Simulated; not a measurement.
# Ca2SrBO3, PBE: a self-consistent calculation at fixed positions

Program: an electronic-structure code (development build), plane waves with its own PAW datasets. The cell is a crystal's, with a point defect. It was generated, and needn't be a real material.

## Input

Lengths are in Å, energies in eV and positions fractional. Keys for the starting density, mixing and convergence are left out.

```yaml
crystal:
  lattice:
    - [5.251916, 3.105078, 1.323133]
    - [-5.259847, 3.198668, 1.121189]
    - [0.077086, -6.321143, 1.266157]
  atoms:
    - { symbol: Ca, position: [0.460478, 0.451904, 0.949019] }
    - { symbol: Sr, position: [0.075652, 0.565151, 0.593066] }
    - { symbol: Ca, position: [0.485094, 0.951607, 0.496145] }
    - { symbol: B, position: [0.958674, 0.950599, 0.969243] }
    - { symbol: O, position: [0.888409, 0.156116, 0.021604] }
    - { symbol: O, position: [0.036726, 0.890872, 0.162046] }
    - { symbol: O, position: [0.127107, 0.960808, 0.849088] }
kpoints:
  mp_grid: { grid: [5, 5, 5], shift: [0.5, 0.5, 0.0] }
magnetization:
  spin_polarized: false
scf:
  occupations: { method: methfessel_paxton, width: 0.0524 }
  lower_state_search: "off"
hamiltonian:
  pseudopotentials: { kind: paw }
  xc: pbe
total_charge: 1
basis:
  ecutwfc: 420
```

## Result

- Free energy: -9048.8489 eV per cell, -1292.6927 eV per atom (its zero depends on the PAW datasets)
- Energy extrapolated to zero smearing: -9048.8489 eV per cell
- Valence electrons: 50
- k-points at the start of the run: 63
- Spin: not polarised

Electrons near each atom are the smooth valence density's integral over a sphere (radii in Å: Ca 1.40, Sr 1.40, B 1.15, O 0.95). The spheres may overlap, only waves up to 11 Å⁻¹ are summed, and the values aren't ionic charges.

| Atom | Electrons |
|---|---|
| Ca 1 | 8.41 |
| Sr 2 | 8.36 |
| Ca 3 | 8.46 |
| B 4 | 4.21 |
| O 5 | 5.74 |
| O 6 | 5.76 |
| O 7 | 5.78 |

Long-wave Fourier components of the smooth valence density, as its integral over the cell times exp(-iG·r), in electrons:

| h k l | d, Å | Re | Im |
|---|---|---|---|
| 0 1 -1 | 5.454 | 1.14 | -2.65 |
| 1 0 -1 | 5.371 | 1.37 | 2.87 |
| 1 -1 0 | 5.253 | 0.41 | -1.95 |
| 1 0 0 | 3.470 | 6.01 | -5.77 |
| 0 0 1 | 3.463 | 6.88 | 4.18 |
| 0 1 0 | 3.398 | 7.82 | 2.77 |
| 1 1 -2 | 3.157 | -5.81 | -3.84 |
| 1 -2 1 | 3.085 | -7.55 | -2.79 |
| 2 -1 -1 | 3.040 | -8.78 | 2.18 |
| 1 -1 1 | 2.948 | 18.6 | -2.38 |
| 1 1 -1 | 2.907 | 20.9 | 1.61 |
| 1 -1 -1 | 2.838 | 16.4 | -0.61 |
| 0 2 -2 | 2.727 | 10.5 | -5.51 |
| 2 0 -2 | 2.686 | 10.4 | 10.9 |

This state isn't known to be the ground state.
